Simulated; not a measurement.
# As2O6Ba6B2, PBE: a self-consistent calculation at fixed positions

Program: an electronic-structure code (development build), plane waves with its own PAW datasets. The cell is strained, with displaced atoms. It was generated, and needn't be a real material.

## Input

Lengths are in Å, energies in eV and positions fractional. Keys for the starting density, mixing and convergence are left out.

```yaml
crystal:
  lattice:
    - [5.41729, 0.091621, -0.04633]
    - [-2.629299, 4.665587, 0.013744]
    - [-0.114032, -0.026775, 13.643445]
  atoms:
    - { symbol: As, position: [0.990045, 0.984954, 0.997052] }
    - { symbol: As, position: [0.983932, 0.993142, 0.503706] }
    - { symbol: O, position: [0.52276, 0.039757, 0.253142] }
    - { symbol: O, position: [0.479233, 0.510168, 0.751319] }
    - { symbol: O, position: [0.975349, 0.477372, 0.251116] }
    - { symbol: O, position: [0.498001, 0.967568, 0.749772] }
    - { symbol: O, position: [0.540442, 0.473466, 0.247042] }
    - { symbol: O, position: [0.049075, 0.521239, 0.74934] }
    - { symbol: Ba, position: [0.328891, 0.652611, 0.101946] }
    - { symbol: Ba, position: [0.662377, 0.314329, 0.593676] }
    - { symbol: Ba, position: [0.339934, 0.669815, 0.407087] }
    - { symbol: Ba, position: [0.658852, 0.347563, 0.904955] }
    - { symbol: B, position: [0.336459, 0.663411, 0.753755] }
    - { symbol: B, position: [0.683328, 0.335308, 0.248164] }
    - { symbol: Ba, position: [0.997243, 0.999943, 0.254257] }
    - { symbol: Ba, position: [0.016015, 0.017101, 0.762665] }
kpoints:
  mp_grid: { grid: [4, 4, 2], shift: [0.5, 0.0, 0.0] }
magnetization:
  spin_polarized: false
scf:
  occupations: { method: fermi_dirac }
  lower_state_search: "off"
hamiltonian:
  pseudopotentials: { kind: paw }
  xc: pbe
basis:
  ecutwfc: 420
```

## Result

- Free energy: -49147.0328 eV per cell, -3071.6895 eV per atom (its zero depends on the PAW datasets)
- Energy extrapolated to zero smearing: -49147.0325 eV per cell
- Valence electrons: 132
- k-points at the start of the run: 16
- Spin: not polarised

Electrons near each atom are the smooth valence density's integral over a sphere (radii in Å: As 1.40, O 0.95, Ba 1.40, B 1.15). The spheres may overlap, only waves up to 11 Å⁻¹ are summed, and the values aren't ionic charges.

| Atom | Electrons |
|---|---|
| As 1 | 14.08 |
| As 2 | 14.08 |
| O 3 | 5.85 |
| O 4 | 5.87 |
| O 5 | 5.86 |
| O 6 | 5.81 |
| O 7 | 5.94 |
| O 8 | 5.86 |
| Ba 9 | 7.38 |
| Ba 10 | 7.37 |
| Ba 11 | 7.37 |
| Ba 12 | 7.39 |
| B 13 | 5.21 |
| B 14 | 5.59 |
| Ba 15 | 7.45 |
| Ba 16 | 7.46 |

Long-wave Fourier components of the smooth valence density, as the integral over the cell of the density times exp(-iG·r), in electrons:

| h k l | d, Å | Re | Im |
|---|---|---|---|
| 0 0 1 | 13.642 | 0.21 | 0.32 |
| 0 0 2 | 6.821 | -16.2 | 1.46 |
| 1 0 0 | 4.764 | 12.5 | 2.09 |
| 0 1 0 | 4.709 | 12.5 | -0.01 |
| 1 -1 0 | 4.627 | 13.1 | 0.93 |
| 0 0 3 | 4.547 | -2.16 | 1.90 |
| 1 0 -1 | 4.521 | 2.62 | -0.45 |
| 1 0 1 | 4.475 | -1.51 | -0.84 |
| 0 1 -1 | 4.456 | -4.78 | -0.11 |
| 0 1 1 | 4.447 | 2.43 | 1.56 |
| 1 -1 -1 | 4.399 | -0.78 | -2.94 |
| 1 -1 1 | 4.365 | 4.36 | -0.48 |
| 1 0 -2 | 3.936 | 21.9 | 1.40 |
| 0 1 -2 | 3.882 | 22.6 | 1.70 |

This state isn't known to be the ground state.
